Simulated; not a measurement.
# Y4As12, a composed functional: a self-consistent calculation at fixed positions

Program: an electronic-structure code (development build), plane waves with its own PAW datasets. The cell is a known structure type with other elements put in, at an estimated volume. It was generated, and needn't be a real material.

## Input

Lengths are in Å, energies in eV and positions fractional. Keys for the starting density, mixing and convergence are left out.

```yaml
crystal:
  lattice:
    - [7.306433, 0.0, 0.0]
    - [0.0, 7.87802, 0.0]
    - [0.0, 0.0, 5.052284]
  atoms:
    - { symbol: "Y", position: [0.366, 0.25, 0.059] }
    - { symbol: "Y", position: [0.134, 0.75, 0.559] }
    - { symbol: "Y", position: [0.866, 0.25, 0.441] }
    - { symbol: "Y", position: [0.634, 0.75, 0.941] }
    - { symbol: As, position: [0.165, 0.06, 0.363] }
    - { symbol: As, position: [0.335, 0.94, 0.863] }
    - { symbol: As, position: [0.665, 0.44, 0.137] }
    - { symbol: As, position: [0.835, 0.56, 0.637] }
    - { symbol: As, position: [0.835, 0.94, 0.637] }
    - { symbol: As, position: [0.665, 0.06, 0.137] }
    - { symbol: As, position: [0.335, 0.56, 0.863] }
    - { symbol: As, position: [0.165, 0.44, 0.363] }
    - { symbol: As, position: [0.528, 0.25, 0.601] }
    - { symbol: As, position: [0.972, 0.75, 0.101] }
    - { symbol: As, position: [0.028, 0.25, 0.899] }
    - { symbol: As, position: [0.472, 0.75, 0.399] }
kpoints:
  mp_grid: { grid: [3, 3, 4], shift: [0.0, 0.5, 0.5] }
magnetization:
  spin_polarized: false
scf:
  occupations: { method: fermi_dirac }
  lower_state_search: "off"
hamiltonian:
  pseudopotentials: { kind: paw }
  xc: { exchange: { b88: 0.72, rpbe: 0.28 }, correlation: pbe }
basis:
  ecutwfc: 420
```

## Result

- Free energy: -73823.1655 eV per cell, -4613.9478 eV per atom (its zero depends on the PAW datasets)
- Energy extrapolated to zero smearing: -73823.0072 eV per cell
- Valence electrons: 224
- k-points at the start of the run: 8
- Spin: not polarised

Electrons near each atom are the smooth valence density's integral over a sphere (radii in Å: Y 1.40, As 1.40). The spheres may overlap, only waves up to 11 Å⁻¹ are summed, and the values aren't ionic charges.

| Atom | Electrons |
|---|---|
| Y 1 | 9.63 |
| Y 2 | 9.63 |
| Y 3 | 9.63 |
| Y 4 | 9.63 |
| As 5 | 14.14 |
| As 6 | 14.14 |
| As 7 | 14.14 |
| As 8 | 14.14 |
| As 9 | 14.14 |
| As 10 | 14.14 |
| As 11 | 14.14 |
| As 12 | 14.14 |
| As 13 | 14.07 |
| As 14 | 14.07 |
| As 15 | 14.07 |
| As 16 | 14.07 |

Long-wave Fourier components of the smooth valence density, as its integral over the cell times exp(-iG·r), in electrons:

| h k l | d, Å | Re | Im |
|---|---|---|---|
| 0 1 1 | 4.253 | -9.03 | 0.00 |
| 0 1 -1 | 4.253 | 9.03 | 0.00 |
| 1 0 1 | 4.155 | -11.9 | 0.00 |
| 1 0 -1 | 4.155 | -11.9 | 0.00 |
| 0 2 0 | 3.939 | -6.65 | 0.00 |
| 1 1 1 | 3.675 | -6.15 | 0.00 |
| 1 1 -1 | 3.675 | -6.15 | 0.00 |
| 1 -1 1 | 3.675 | 6.15 | 0.00 |
| 1 -1 -1 | 3.675 | 6.15 | 0.00 |
| 2 0 0 | 3.653 | -4.17 | 0.00 |
| 2 1 0 | 3.314 | -18.5 | 0.00 |
| 2 -1 0 | 3.314 | 18.5 | 0.00 |
| 2 0 1 | 2.960 | -37.2 | 0.00 |
| 2 0 -1 | 2.960 | 37.2 | 0.00 |

This state isn't known to be the ground state.
